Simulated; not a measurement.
# Pb3Lu, r2SCAN: a self-consistent calculation at fixed positions

Program: an electronic-structure code (development build), plane waves with its own PAW datasets. The cell matches entry 1522521 of the Crystallography Open Database, at 1.033 times its volume per atom.

## Input

Lengths are in Å, energies in eV and positions fractional. Keys for the starting density, mixing and convergence are left out.

```yaml
crystal:
  lattice:
    - [4.838503, 0.0, 0.0]
    - [0.0, 4.838503, 0.0]
    - [0.0, 0.0, 4.838503]
  atoms:
    - { symbol: Pb, position: [0.0, 0.5, 0.5] }
    - { symbol: Pb, position: [0.5, 0.0, 0.5] }
    - { symbol: Pb, position: [0.5, 0.5, 0.0] }
    - { symbol: Lu, position: [0.0, 0.0, 0.0] }
kpoints:
  mp_grid: { grid: [4, 4, 4], shift: [0.5, 0.5, 0.5] }
magnetization:
  spin_polarized: false
scf:
  occupations: { method: fermi_dirac }
  lower_state_search: "off"
hamiltonian:
  pseudopotentials: { kind: paw }
  xc: r2scan
basis:
  ecutwfc: 500
```

## Result

- Free energy: -50507.2416 eV per cell, -12626.8104 eV per atom (its zero depends on the PAW datasets)
- Energy extrapolated to zero smearing: -50507.1965 eV per cell
- Valence electrons: 67
- k-points at the start of the run: 4
- Spin: not polarised

Electrons near each atom are the smooth valence density's integral over a sphere (radii in Å: Pb 1.40, Lu 1.40). The spheres may overlap, only waves up to 11 Å⁻¹ are summed, and the values aren't ionic charges.

| Atom | Electrons |
|---|---|
| Pb 1 | 12.06 |
| Pb 2 | 12.06 |
| Pb 3 | 12.06 |
| Lu 4 | 22.70 |

Long-wave Fourier components of the smooth valence density, as its integral over the cell times exp(-iG·r), in electrons:

| h k l | d, Å | Re | Im |
|---|---|---|---|
| 0 0 1 | 4.838 | 10.3 | 0.00 |
| 0 1 0 | 4.838 | 10.3 | 0.00 |
| 1 0 0 | 4.838 | 10.3 | 0.00 |
| 0 1 1 | 3.421 | 9.76 | 0.00 |
| 0 1 -1 | 3.421 | 9.76 | 0.00 |
| 1 0 1 | 3.421 | 9.76 | 0.00 |
| 1 0 -1 | 3.421 | 9.76 | 0.00 |
| 1 1 0 | 3.421 | 9.76 | 0.00 |
| 1 -1 0 | 3.421 | 9.76 | 0.00 |
| 1 1 1 | 2.793 | 37.1 | 0.00 |
| 1 1 -1 | 2.793 | 37.1 | 0.00 |
| 1 -1 1 | 2.793 | 37.1 | 0.00 |
| 1 -1 -1 | 2.793 | 37.1 | 0.00 |
| 0 0 2 | 2.419 | 32.1 | 0.00 |

This state isn't known to be the ground state.
